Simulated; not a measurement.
# Gd2Pd4Al6, PBE: a self-consistent calculation at fixed positions

Program: an electronic-structure code (development build), plane waves with its own PAW datasets. The cell is a crystal's, with a point defect. It was generated, and needn't be a real material.

## Input

Lengths are in Å, energies in eV and positions fractional. Keys for the starting density, mixing and convergence are left out.

```yaml
crystal:
  lattice:
    - [5.294386, 0.000622, -0.029458]
    - [-2.646654, 4.723464, -0.054705]
    - [-0.045823, -0.124716, 8.111708]
  atoms:
    - { symbol: Gd, position: [0.010059, 0.998453, 0.997416] }
    - { symbol: Gd, position: [0.013778, 0.013294, 0.505646] }
    - { symbol: Pd, position: [0.292715, 0.643333, 0.993109] }
    - { symbol: Al, position: [0.324427, 0.656735, 0.491505] }
    - { symbol: Pd, position: [0.66625, 0.322939, 0.993806] }
    - { symbol: Pd, position: [0.662196, 0.333094, 0.49108] }
    - { symbol: Pd, position: [0.491756, 0.999419, 0.257274] }
    - { symbol: Al, position: [0.495516, 0.996568, 0.754515] }
    - { symbol: Al, position: [0.510742, 0.500851, 0.2572] }
    - { symbol: Al, position: [0.512127, 0.497657, 0.744936] }
    - { symbol: Al, position: [0.01235, 0.498264, 0.25475] }
    - { symbol: Al, position: [0.020974, 0.514242, 0.749834] }
kpoints:
  mp_grid: { grid: [4, 4, 3], shift: [0.5, 0.5, 0.5] }
magnetization:
  spin_polarized: false
scf:
  occupations: { method: fermi_dirac }
  lower_state_search: "off"
hamiltonian:
  pseudopotentials: { kind: paw }
  xc: pbe
basis:
  ecutwfc: 420
```

## Result

- Free energy: -49774.1272 eV per cell, -4147.8439 eV per atom (its zero depends on the PAW datasets)
- Energy extrapolated to zero smearing: -49773.2285 eV per cell
- Valence electrons: 126
- k-points at the start of the run: 24
- Spin: not polarised

Electrons near each atom are the smooth valence density's integral over a sphere (radii in Å: Gd 1.40, Pd 1.40, Al 1.40). The spheres may overlap, only waves up to 11 Å⁻¹ are summed, and the values aren't ionic charges.

| Atom | Electrons |
|---|---|
| Gd 1 | 15.84 |
| Gd 2 | 15.88 |
| Pd 3 | 17.60 |
| Al 4 | 2.53 |
| Pd 5 | 17.56 |
| Pd 6 | 17.67 |
| Pd 7 | 17.57 |
| Al 8 | 2.42 |
| Al 9 | 2.45 |
| Al 10 | 2.43 |
| Al 11 | 2.50 |
| Al 12 | 2.57 |

Long-wave Fourier components of the smooth valence density, as its integral over the cell times exp(-iG·r), in electrons:

| h k l | d, Å | Re | Im |
|---|---|---|---|
| 0 0 1 | 8.109 | 13.5 | -13.2 |
| 0 1 0 | 4.722 | 13.9 | -14.1 |
| 1 -1 0 | 4.618 | -13.5 | -13.9 |
| 1 0 0 | 4.618 | -8.52 | 6.70 |
| 0 1 -1 | 4.135 | -7.04 | 23.2 |
| 1 0 -1 | 4.056 | -2.32 | -25.3 |
| 0 0 2 | 4.054 | 49.0 | 5.04 |
| 0 1 1 | 4.028 | -8.32 | -1.56 |
| 1 -1 1 | 4.021 | -9.47 | 23.1 |
| 1 -1 -1 | 4.004 | -7.04 | -3.20 |
| 1 0 1 | 3.971 | -2.04 | 1.57 |
| 0 1 -2 | 3.123 | -8.58 | -11.0 |
| 1 0 -2 | 3.084 | 19.2 | 10.5 |
| 1 -1 2 | 3.054 | 15.4 | -13.8 |

This state isn't known to be the ground state.
